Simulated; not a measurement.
# Cu2Bi4O8, LDA: a self-consistent calculation at fixed positions

Program: an electronic-structure code (development build), plane waves with its own PAW datasets. The cell is strained, with displaced atoms. It was generated, and needn't be a real material.

## Input

Lengths are in Å, energies in eV and positions fractional. Keys for the starting density, mixing and convergence are left out.

```yaml
crystal:
  lattice:
    - [-0.027743, -0.045986, 5.762179]
    - [4.173368, -4.136817, 2.894402]
    - [4.217489, 4.153195, -2.934892]
  atoms:
    - { symbol: Cu, position: [0.18725, 0.011257, 0.024779] }
    - { symbol: Cu, position: [0.691592, 0.982965, 0.968065] }
    - { symbol: Bi, position: [0.316579, 0.842308, 0.500015] }
    - { symbol: Bi, position: [0.212942, 0.501893, 0.82204] }
    - { symbol: Bi, position: [0.686444, 0.169446, 0.510182] }
    - { symbol: Bi, position: [0.843806, 0.496999, 0.152704] }
    - { symbol: O, position: [0.821819, 0.90377, 0.267397] }
    - { symbol: O, position: [0.722668, 0.692776, 0.915244] }
    - { symbol: O, position: [0.414923, 0.176523, 0.692225] }
    - { symbol: O, position: [0.50195, 0.313139, 0.081399] }
    - { symbol: O, position: [0.223315, 0.10473, 0.283022] }
    - { symbol: O, position: [0.323147, 0.729618, 0.133496] }
    - { symbol: O, position: [0.047286, 0.913765, 0.682025] }
    - { symbol: O, position: [0.946775, 0.29413, 0.909359] }
kpoints:
  mp_grid: { grid: [4, 3, 3], shift: [0.5, 0.5, 0.5] }
magnetization:
  spin_polarized: false
scf:
  occupations: { method: gaussian, width: 0.0758 }
  lower_state_search: "off"
hamiltonian:
  pseudopotentials: { kind: paw }
  xc: lda
basis:
  ecutwfc: 420
```

## Result

- Free energy: -65885.6608 eV per cell, -4706.1186 eV per atom (its zero depends on the PAW datasets)
- Energy extrapolated to zero smearing: -65885.6581 eV per cell
- Valence electrons: 146
- k-points at the start of the run: 18
- Spin: not polarised

Electrons near each atom are the smooth valence density's integral over a sphere (radii in Å: Cu 1.40, Bi 1.40, O 0.95). The spheres may overlap, only waves up to 11 Å⁻¹ are summed, and the values aren't ionic charges.

| Atom | Electrons |
|---|---|
| Cu 1 | 20.30 |
| Cu 2 | 19.40 |
| Bi 3 | 12.76 |
| Bi 4 | 13.06 |
| Bi 5 | 12.89 |
| Bi 6 | 13.19 |
| O 7 | 5.61 |
| O 8 | 5.78 |
| O 9 | 5.64 |
| O 10 | 5.69 |
| O 11 | 5.76 |
| O 12 | 5.62 |
| O 13 | 5.71 |
| O 14 | 5.71 |

Long-wave Fourier components of the smooth valence density, as its integral over the cell times exp(-iG·r), in electrons:

| h k l | d, Å | Re | Im |
|---|---|---|---|
| 0 0 1 | 5.891 | 34.5 | 0.70 |
| 0 1 0 | 5.869 | 32.9 | -2.02 |
| 1 0 -1 | 4.771 | 2.64 | 7.06 |
| 1 1 -1 | 4.758 | 3.27 | -3.55 |
| 1 1 0 | 4.728 | 2.28 | -0.14 |
| 1 0 0 | 4.687 | 0.47 | -3.65 |
| 0 1 1 | 4.195 | 5.14 | -1.04 |
| 0 1 -1 | 4.122 | -1.10 | 3.08 |
| 1 0 -2 | 3.163 | -5.17 | 5.15 |
| 1 1 -2 | 3.143 | 21.6 | 4.87 |
| 1 -1 -1 | 3.135 | 26.3 | 6.65 |
| 1 2 0 | 3.131 | 17.5 | 4.30 |
| 1 2 -1 | 3.124 | -20.3 | -8.77 |
| 1 1 1 | 3.117 | -29.5 | -7.61 |

This state isn't known to be the ground state.
